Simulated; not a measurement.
# Pd2Te2, PBEsol: a self-consistent calculation at fixed positions

Program: an electronic-structure code (development build), plane waves with its own PAW datasets. The cell is a known structure type with other elements put in, at an estimated volume. It was generated, and needn't be a real material.

## Input

Lengths are in Å, energies in eV and positions fractional. Keys for the starting density, mixing and convergence are left out.

```yaml
crystal:
  lattice:
    - [2.06792523, 3.58175157, 0.0]
    - [-2.06792523, 3.58175157, 0.0]
    - [0.0, 0.0, 5.4789213]
  atoms:
    - { symbol: Pd, position: [0.0, 0.0, 0.0] }
    - { symbol: Pd, position: [0.0, 0.0, 0.5] }
    - { symbol: Te, position: [0.3333, 0.3334, 0.25] }
    - { symbol: Te, position: [0.6666, 0.6667, 0.75] }
kpoints:
  mp_grid: { grid: [5, 5, 4], shift: [0.0, 0.0, 0.5] }
magnetization:
  spin_polarized: false
scf:
  occupations: { method: cold, width: 0.078 }
  lower_state_search: "off"
hamiltonian:
  pseudopotentials: { kind: paw }
  xc: pbesol
basis:
  ecutwfc: 420
```

## Result

- Free energy: -27617.7859 eV per cell, -6904.4465 eV per atom (its zero depends on the PAW datasets)
- Energy extrapolated to zero smearing: -27617.7852 eV per cell
- Valence electrons: 68
- k-points at the start of the run: 18
- Spin: not polarised

Electrons near each atom are the smooth valence density's integral over a sphere (radii in Å: Pd 1.40, Te 1.40). The spheres may overlap, only waves up to 11 Å⁻¹ are summed, and the values aren't ionic charges.

| Atom | Electrons |
|---|---|
| Pd 1 | 17.47 |
| Pd 2 | 17.47 |
| Te 3 | 14.14 |
| Te 4 | 14.14 |

Long-wave Fourier components of the smooth valence density, as its integral over the cell times exp(-iG·r), in electrons:

| h k l | d, Å | Re | Im |
|---|---|---|---|
| 1 1 0 | 3.582 | 15.6 | 0.00 |
| 0 1 0 | 3.582 | 15.6 | 0.00 |
| 1 0 0 | 3.582 | 15.6 | 0.00 |
| 1 1 1 | 2.998 | 16.2 | 0.00 |
| 1 1 -1 | 2.998 | -16.2 | 0.00 |
| 0 1 1 | 2.998 | -16.2 | 0.01 |
| 0 1 -1 | 2.998 | 16.2 | -0.01 |
| 1 0 1 | 2.998 | -16.2 | -0.01 |
| 1 0 -1 | 2.998 | 16.2 | 0.01 |
| 0 0 2 | 2.740 | 4.42 | 0.00 |
| 1 1 2 | 2.176 | 23.3 | 0.00 |
| 1 1 -2 | 2.176 | 23.3 | 0.00 |
| 0 1 2 | 2.176 | 23.3 | 0.00 |
| 0 1 -2 | 2.176 | 23.3 | 0.00 |

This state isn't known to be the ground state.
